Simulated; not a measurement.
# CoHfO3, HSE06: a self-consistent calculation at fixed positions

Program: an electronic-structure code (development build), plane waves with its own PAW datasets. The cell is a crystal's, with a point defect. It was generated, and needn't be a real material.

## Input

Lengths are in Å, energies in eV and positions fractional. Keys for the starting density, mixing and convergence are left out.

```yaml
crystal:
  lattice:
    - [3.508074, 0.057752, -0.144014]
    - [0.057752, 3.615012, -0.035337]
    - [-0.144014, -0.035337, 3.46039]
  atoms:
    - { symbol: Co, position: [0.471132, 0.49879, 0.508633], spin: 3.0 }
    - { symbol: Hf, position: [0.035678, 0.98211, 0.998012] }
    - { symbol: O, position: [0.516622, 0.503597, 0.991918] }
    - { symbol: O, position: [0.993881, 0.506562, 0.51] }
    - { symbol: O, position: [0.512914, 0.021177, 0.52863] }
kpoints:
  mp_grid: { grid: [5, 5, 5], shift: [0, 0, 0] }
magnetization:
  spin_polarized: true
scf:
  occupations: { method: fermi_dirac, width: 0.0393 }
hamiltonian:
  pseudopotentials: { kind: paw }
  xc: hse06
basis:
  ecutwfc: 420
```

## Result

- Free energy: -22546.6158 eV per cell, -4509.3232 eV per atom (its zero depends on the PAW datasets)
- Energy extrapolated to zero smearing: -22546.6143 eV per cell
- Valence electrons: 61
- k-points at the start of the run: 63
- Spin: collinear
- Total spin moment of the cell: about 0.6 μB

Electrons near each atom are the smooth valence density's integral over a sphere (radii in Å: Co 1.39, Hf 1.40, O 0.95). The spheres may overlap, only waves up to 11 Å⁻¹ are summed, and the values aren't ionic charges. The spin moments are the program's own, from other spheres that don't overlap.

| Atom | Electrons | Spin moment, μB |
|---|---|---|
| Co 1 | 20.21 | 0.51 |
| Hf 2 | 23.66 | 0.01 |
| O 3 | 5.96 | -0.02 |
| O 4 | 5.95 | -0.02 |
| O 5 | 5.90 | 0.00 |

Long-wave Fourier components of the smooth valence density, as its integral over the cell times exp(-iG·r), in electrons:

| h k l | d, Å | Re | Im |
|---|---|---|---|
| 0 1 0 | 3.613 | 0.47 | 1.74 |
| 1 0 0 | 3.498 | 0.33 | -5.54 |
| 0 0 1 | 3.451 | 0.58 | 2.39 |
| 1 0 -1 | 2.564 | 22.2 | -0.32 |
| 1 1 0 | 2.553 | 22.6 | 0.80 |
| 0 1 -1 | 2.518 | 22.5 | 2.40 |
| 1 -1 0 | 2.475 | 21.3 | -3.85 |
| 0 1 1 | 2.474 | 22.4 | 2.06 |
| 1 0 1 | 2.362 | 21.0 | -2.27 |
| 1 1 -1 | 2.128 | 12.9 | -4.58 |
| 1 -1 -1 | 2.056 | 11.5 | -5.77 |
| 1 1 1 | 1.985 | 11.3 | -4.08 |
| 1 -1 1 | 1.969 | 10.8 | -5.35 |
| 0 2 0 | 1.807 | 26.9 | 1.49 |

This state isn't known to be the ground state. A hybrid can settle in a wrong state on a partly filled d or f shell, so these values are doubtful.
